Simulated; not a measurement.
# Si8Gd6, r2SCAN: a self-consistent calculation at fixed positions

Program: an electronic-structure code (development build), plane waves with its own PAW datasets. The cell is a known structure type with other elements put in, at an estimated volume. It was generated, and needn't be a real material.

## Input

Lengths are in Å, energies in eV and positions fractional. Keys for the starting density, mixing and convergence are left out.

```yaml
crystal:
  lattice:
    - [-4.295659, 4.295659, 4.295659]
    - [4.295659, -4.295659, 4.295659]
    - [4.295659, 4.295659, -4.295659]
  atoms:
    - { symbol: Si, position: [0.166, 0.166, 0.166] }
    - { symbol: Si, position: [0.834, 0.5, 0.0] }
    - { symbol: Si, position: [0.5, 0.0, 0.334] }
    - { symbol: Si, position: [0.0, 0.834, 0.5] }
    - { symbol: Si, position: [0.334, 0.5, 0.0] }
    - { symbol: Si, position: [0.666, 0.666, 0.666] }
    - { symbol: Si, position: [0.0, 0.334, 0.5] }
    - { symbol: Si, position: [0.5, 0.0, 0.834] }
    - { symbol: Gd, position: [0.25, 0.625, 0.375] }
    - { symbol: Gd, position: [0.375, 0.25, 0.625] }
    - { symbol: Gd, position: [0.75, 0.875, 0.125] }
    - { symbol: Gd, position: [0.125, 0.75, 0.875] }
    - { symbol: Gd, position: [0.625, 0.375, 0.25] }
    - { symbol: Gd, position: [0.875, 0.125, 0.75] }
kpoints:
  mp_grid: { grid: [3, 3, 3], shift: [0.0, 0.0, 0.0] }
magnetization:
  spin_polarized: false
scf:
  occupations: { method: fermi_dirac }
  lower_state_search: standard
hamiltonian:
  pseudopotentials: { kind: paw }
  xc: r2scan
basis:
  ecutwfc: 500
```

## Result

- Free energy: -61146.8707 eV per cell, -4367.6336 eV per atom (its zero depends on the PAW datasets)
- Energy extrapolated to zero smearing: -61146.5694 eV per cell
- Valence electrons: 140
- k-points at the start of the run: 14 (the crystal's symmetry wasn't imposed)
- Spin: not polarised

Electrons near each atom are the smooth valence density's integral over a sphere (radii in Å: Si 1.40, Gd 1.40). The spheres may overlap, only waves up to 11 Å⁻¹ are summed, and the values aren't ionic charges.

| Atom | Electrons |
|---|---|
| Si 1 | 3.13 |
| Si 2 | 3.13 |
| Si 3 | 3.13 |
| Si 4 | 3.13 |
| Si 5 | 3.13 |
| Si 6 | 3.13 |
| Si 7 | 3.13 |
| Si 8 | 3.13 |
| Gd 9 | 15.90 |
| Gd 10 | 15.90 |
| Gd 11 | 15.90 |
| Gd 12 | 15.90 |
| Gd 13 | 15.90 |
| Gd 14 | 15.90 |

Long-wave Fourier components of the smooth valence density, as its integral over the cell times exp(-iG·r), in electrons:

| h k l | d, Å | Re | Im |
|---|---|---|---|
| 0 2 -1 | 3.507 | -19.0 | 30.8 |
| 1 1 0 | 3.507 | 19.0 | 30.8 |
| 1 1 -2 | 3.507 | -19.0 | -30.8 |
| 0 1 1 | 3.507 | 19.0 | 30.8 |
| 0 1 -2 | 3.507 | 19.0 | 30.8 |
| 1 0 1 | 3.507 | 19.0 | 30.8 |
| 1 0 -2 | 3.507 | -19.0 | -30.8 |
| 1 -2 0 | 3.507 | 19.0 | 30.8 |
| 1 -2 1 | 3.507 | -19.0 | -30.8 |
| 2 0 -1 | 3.507 | 19.0 | -30.8 |
| 2 -1 0 | 3.507 | -19.0 | 30.8 |
| 2 -1 -1 | 3.507 | -19.0 | 30.8 |
| 0 0 2 | 3.038 | -18.9 | 0.01 |
| 0 2 0 | 3.038 | -18.9 | 0.00 |

This state isn't known to be the ground state.
